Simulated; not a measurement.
# O3PbTi, BLYP with spin-orbit coupling: a self-consistent calculation at fixed positions

Program: an electronic-structure code (development build), plane waves with its own PAW datasets. The cell matches entry 1521255 of the Crystallography Open Database, at 1.000 times its volume per atom.

## Input

Lengths are in Å, energies in eV and positions fractional. Keys for the starting density, mixing and convergence are left out.

```yaml
crystal:
  lattice:
    - [3.9039, 0.0, 0.0]
    - [0.0, 3.9039, 0.0]
    - [0.0, 0.0, 4.1348]
  atoms:
    - { symbol: O, position: [0.5, 0.0, 0.613] }
    - { symbol: O, position: [0.0, 0.5, 0.613] }
    - { symbol: O, position: [0.5, 0.5, 0.1339] }
    - { symbol: Pb, position: [0.0, 0.0, 0.0] }
    - { symbol: Ti, position: [0.5, 0.5, 0.5281] }
kpoints:
  mp_grid: { grid: [5, 5, 4], shift: [0.5, 0.5, 0.5] }
magnetization:
  noncollinear: true
  spin_orbit: true
scf:
  occupations: { method: gaussian, width: 0.2786 }
hamiltonian:
  pseudopotentials: { kind: paw_fr }
  xc: blyp
basis:
  ecutwfc: 420
```

## Result

- Free energy: -16191.7770 eV per cell, -3238.3554 eV per atom (its zero depends on the PAW datasets)
- Energy extrapolated to zero smearing: -16191.7770 eV per cell
- Valence electrons: 44
- k-points at the start of the run: 12
- Spin: spinor wavefunctions, with every site's spin moment under 0.01 μB

Electrons near each atom are the smooth valence density's integral over a sphere (radii in Å: O 0.95, Pb 1.40, Ti 1.40). The spheres may overlap, only waves up to 11 Å⁻¹ are summed, and the values aren't ionic charges.

| Atom | Electrons |
|---|---|
| O 1 | 5.73 |
| O 2 | 5.73 |
| O 3 | 5.82 |
| Pb 4 | 11.86 |
| Ti 5 | 12.53 |

Long-wave Fourier components of the smooth valence density, as its integral over the cell times exp(-iG·r), in electrons:

| h k l | d, Å | Re | Im |
|---|---|---|---|
| 0 0 1 | 4.135 | -3.52 | 4.42 |
| 0 1 0 | 3.904 | -4.36 | 0.00 |
| 1 0 0 | 3.904 | -4.36 | 0.00 |
| 0 1 1 | 2.839 | 10.9 | 2.02 |
| 0 1 -1 | 2.839 | 10.9 | -2.02 |
| 1 0 1 | 2.839 | 10.9 | 2.02 |
| 1 0 -1 | 2.839 | 10.9 | -2.02 |
| 1 1 0 | 2.760 | 9.27 | 0.00 |
| 1 -1 0 | 2.760 | 9.27 | 0.00 |
| 1 1 1 | 2.296 | 7.69 | -6.50 |
| 1 1 -1 | 2.296 | 7.69 | 6.50 |
| 1 -1 1 | 2.296 | 7.69 | -6.50 |
| 1 -1 -1 | 2.296 | 7.69 | 6.50 |
| 0 0 2 | 2.067 | 9.76 | -11.3 |

This state isn't known to be the ground state.
